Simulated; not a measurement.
# Nd2Nb2O8, r2SCAN: a self-consistent calculation at fixed positions

Program: an electronic-structure code (development build), plane waves with its own PAW datasets. The cell is a known structure type with other elements put in, at an estimated volume. It was generated, and needn't be a real material.

## Input

Lengths are in Å, energies in eV and positions fractional. Keys for the starting density, mixing and convergence are left out.

```yaml
crystal:
  lattice:
    - [-0.415677, 0.0, 5.080116]
    - [5.396459, 0.0, 0.0]
    - [2.490391, 5.562783, 2.540058]
  atoms:
    - { symbol: Nd, position: [0.87922, 0.12922, 0.24156] }
    - { symbol: Nd, position: [0.12078, 0.87078, 0.75844] }
    - { symbol: Nb, position: [0.35381, 0.60381, 0.29238] }
    - { symbol: Nb, position: [0.64619, 0.39619, 0.70762] }
    - { symbol: O, position: [0.48739, 0.29209, 0.43102] }
    - { symbol: O, position: [0.08159, 0.77689, 0.43102] }
    - { symbol: O, position: [0.51261, 0.70791, 0.56898] }
    - { symbol: O, position: [0.91841, 0.22311, 0.56898] }
    - { symbol: O, position: [0.79063, 0.44823, 0.91134] }
    - { symbol: O, position: [0.29803, 0.14043, 0.91134] }
    - { symbol: O, position: [0.20937, 0.55177, 0.08866] }
    - { symbol: O, position: [0.70197, 0.85957, 0.08866] }
kpoints:
  mp_grid: { grid: [4, 4, 3], shift: [0.5, 0.0, 0.5] }
magnetization:
  spin_polarized: false
scf:
  occupations: { method: fermi_dirac, width: 0.0194 }
  lower_state_search: standard
hamiltonian:
  pseudopotentials: { kind: paw }
  xc: r2scan
total_charge: 2
basis:
  ecutwfc: 500
```

## Result

- Free energy: -28402.5251 eV per cell, -2366.8771 eV per atom (its zero depends on the PAW datasets)
- Energy extrapolated to zero smearing: -28402.5106 eV per cell
- Valence electrons: 100
- k-points at the start of the run: 24
- Spin: not polarised

Electrons near each atom are the smooth valence density's integral over a sphere (radii in Å: Nd 1.40, Nb 1.40, O 0.95). The spheres may overlap, only waves up to 11 Å⁻¹ are summed, and the values aren't ionic charges.

| Atom | Electrons |
|---|---|
| Nd 1 | 11.25 |
| Nd 2 | 11.25 |
| Nb 3 | 12.21 |
| Nb 4 | 12.21 |
| O 5 | 5.74 |
| O 6 | 5.74 |
| O 7 | 5.74 |
| O 8 | 5.74 |
| O 9 | 5.74 |
| O 10 | 5.74 |
| O 11 | 5.74 |
| O 12 | 5.74 |

Long-wave Fourier components of the smooth valence density, as its integral over the cell times exp(-iG·r), in electrons:

| h k l | d, Å | Re | Im |
|---|---|---|---|
| 0 0 1 | 5.563 | -5.50 | 0.00 |
| 0 1 0 | 4.842 | -6.00 | 0.00 |
| 0 1 1 | 4.842 | 6.00 | 0.00 |
| 1 0 0 | 4.621 | 0.76 | 0.00 |
| 1 0 1 | 4.621 | 0.76 | 0.00 |
| 1 -1 1 | 3.168 | 27.9 | 0.00 |
| 1 -1 -1 | 3.168 | -27.9 | 0.00 |
| 0 1 -1 | 3.053 | -2.19 | 0.00 |
| 0 1 2 | 3.053 | 2.19 | 0.00 |
| 1 0 -1 | 2.995 | 6.77 | 0.00 |
| 1 0 2 | 2.995 | 6.77 | 0.00 |
| 1 1 0 | 2.993 | 25.0 | 0.00 |
| 1 1 2 | 2.993 | -25.0 | 0.00 |
| 0 0 2 | 2.781 | -3.40 | 0.00 |

This state isn't known to be the ground state.
